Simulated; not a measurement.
# Y2Ni2In8, r2SCAN: a self-consistent calculation at fixed positions

Program: an electronic-structure code (development build), plane waves with its own PAW datasets. The cell is disordered. It was generated, and needn't be a real material.

## Input

Lengths are in Å, energies in eV and positions fractional. Keys for the starting density, mixing and convergence are left out.

```yaml
crystal:
  lattice:
    - [6.578223, 0.538618, -0.549546]
    - [-0.975914, 6.514497, -0.677552]
    - [-0.974727, 0.447926, 6.548294]
  atoms:
    - { symbol: "Y", position: [0.678763, 0.909933, 0.660667] }
    - { symbol: "Y", position: [0.251359, 0.181658, 0.622185] }
    - { symbol: Ni, position: [0.958309, 0.620029, 0.543188] }
    - { symbol: Ni, position: [0.426811, 0.590762, 0.829732] }
    - { symbol: In, position: [0.016227, 0.23308, 0.97831] }
    - { symbol: In, position: [0.478026, 0.207841, 0.071309] }
    - { symbol: In, position: [0.086751, 0.744045, 0.919636] }
    - { symbol: In, position: [0.581773, 0.585798, 0.29731] }
    - { symbol: In, position: [0.692939, 0.376435, 0.679767] }
    - { symbol: In, position: [0.848659, 0.274179, 0.334059] }
    - { symbol: In, position: [0.172616, 0.53455, 0.27746] }
    - { symbol: In, position: [0.984007, 0.903251, 0.27055] }
kpoints:
  mp_grid: { grid: [3, 3, 3], shift: [0.5, 0.5, 0.5] }
magnetization:
  spin_polarized: false
scf:
  occupations: { method: gaussian, width: 0.0569 }
  lower_state_search: "off"
hamiltonian:
  pseudopotentials: { kind: paw }
  xc: r2scan
basis:
  ecutwfc: 500
```

## Result

- Free energy: -64303.0164 eV per cell, -5358.5847 eV per atom (its zero depends on the PAW datasets)
- Energy extrapolated to zero smearing: -64303.0116 eV per cell
- Valence electrons: 162
- k-points at the start of the run: 14
- Spin: not polarised

Electrons near each atom are the smooth valence density's integral over a sphere (radii in Å: Y 1.40, Ni 1.38, In 1.40). The spheres may overlap, only waves up to 11 Å⁻¹ are summed, and the values aren't ionic charges.

| Atom | Electrons |
|---|---|
| Y 1 | 8.79 |
| Y 2 | 8.87 |
| Ni 3 | 17.72 |
| Ni 4 | 17.33 |
| In 5 | 11.63 |
| In 6 | 11.51 |
| In 7 | 11.59 |
| In 8 | 11.63 |
| In 9 | 11.68 |
| In 10 | 11.84 |
| In 11 | 11.75 |
| In 12 | 11.62 |

Long-wave Fourier components of the smooth valence density, as its integral over the cell times exp(-iG·r), in electrons:

| h k l | d, Å | Re | Im |
|---|---|---|---|
| 0 1 0 | 6.609 | -32.8 | 1.95 |
| 0 0 1 | 6.467 | -5.35 | 2.62 |
| 1 0 0 | 6.445 | 16.2 | 3.93 |
| 1 0 -1 | 5.180 | -14.6 | -4.96 |
| 1 -1 0 | 4.765 | 2.30 | -5.81 |
| 0 1 -1 | 4.685 | 15.4 | -4.21 |
| 0 1 1 | 4.562 | 2.99 | -11.9 |
| 1 1 0 | 4.477 | 15.5 | 10.9 |
| 1 -1 -1 | 4.135 | 5.01 | 11.2 |
| 1 0 1 | 4.127 | -10.3 | -34.8 |
| 1 1 -1 | 4.021 | 15.3 | 5.81 |
| 1 -1 1 | 3.594 | 6.82 | 12.6 |
| 1 1 1 | 3.415 | 22.3 | 0.33 |
| 0 2 0 | 3.304 | -11.5 | -25.4 |

This state isn't known to be the ground state.
